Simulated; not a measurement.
# Ga4ZrZn, PBEsol: a self-consistent calculation at fixed positions

Program: an electronic-structure code (development build), plane waves with its own PAW datasets. The cell is a known structure type with other elements put in, then strained and with its atoms displaced. It was generated, and needn't be a real material.

## Input

Lengths are in Å, energies in eV and positions fractional. Keys for the starting density, mixing and convergence are left out.

```yaml
crystal:
  lattice:
    - [0.072748, 3.760724, 3.728379]
    - [3.797148, 0.020649, 3.780478]
    - [3.723301, 3.738976, 0.094496]
  atoms:
    - { symbol: Ga, position: [0.639908, 0.626825, 0.611595] }
    - { symbol: Ga, position: [0.098326, 0.621308, 0.667938] }
    - { symbol: Ga, position: [0.573873, 0.60823, 0.139721] }
    - { symbol: Ga, position: [0.672583, 0.051938, 0.650861] }
    - { symbol: Zr, position: [0.077774, 0.943017, 0.975864] }
    - { symbol: Zn, position: [0.286656, 0.289951, 0.196031] }
kpoints:
  mp_grid: { grid: [4, 4, 4], shift: [0.5, 0.5, 0.0] }
magnetization:
  spin_polarized: false
scf:
  occupations: { method: fermi_dirac }
  lower_state_search: "off"
hamiltonian:
  pseudopotentials: { kind: paw }
  xc: pbesol
basis:
  ecutwfc: 420
```

## Result

- Free energy: -22381.9198 eV per cell, -3730.3200 eV per atom (its zero depends on the PAW datasets)
- Energy extrapolated to zero smearing: -22381.8557 eV per cell
- Valence electrons: 76
- k-points at the start of the run: 32
- Spin: not polarised

Electrons near each atom are the smooth valence density's integral over a sphere (radii in Å: Ga 1.40, Zr 1.40, Zn 1.40). The spheres may overlap, only waves up to 11 Å⁻¹ are summed, and the values aren't ionic charges.

| Atom | Electrons |
|---|---|
| Ga 1 | 12.27 |
| Ga 2 | 12.36 |
| Ga 3 | 12.34 |
| Ga 4 | 12.33 |
| Zr 5 | 10.06 |
| Zn 6 | 11.16 |

Long-wave Fourier components of the smooth valence density, as its integral over the cell times exp(-iG·r), in electrons:

| h k l | d, Å | Re | Im |
|---|---|---|---|
| 1 1 1 | 4.372 | -2.97 | -6.74 |
| 0 1 0 | 4.340 | -8.12 | 11.7 |
| 1 0 0 | 4.259 | -7.65 | 2.68 |
| 0 0 1 | 4.226 | -1.43 | 8.49 |
| 1 0 1 | 3.739 | -8.25 | -2.79 |
| 0 1 1 | 3.722 | -7.76 | 2.73 |
| 1 1 0 | 3.705 | -1.42 | 4.04 |
| 1 2 1 | 2.679 | 12.0 | -1.47 |
| 2 1 1 | 2.647 | 9.59 | -2.27 |
| 1 -1 0 | 2.639 | 13.1 | 2.19 |
| 1 1 2 | 2.637 | 12.2 | -4.45 |
| 0 1 -1 | 2.617 | 12.6 | -8.24 |
| 1 0 -1 | 2.575 | 11.5 | -16.5 |
| 1 2 2 | 2.271 | 18.9 | -10.1 |

This state isn't known to be the ground state.
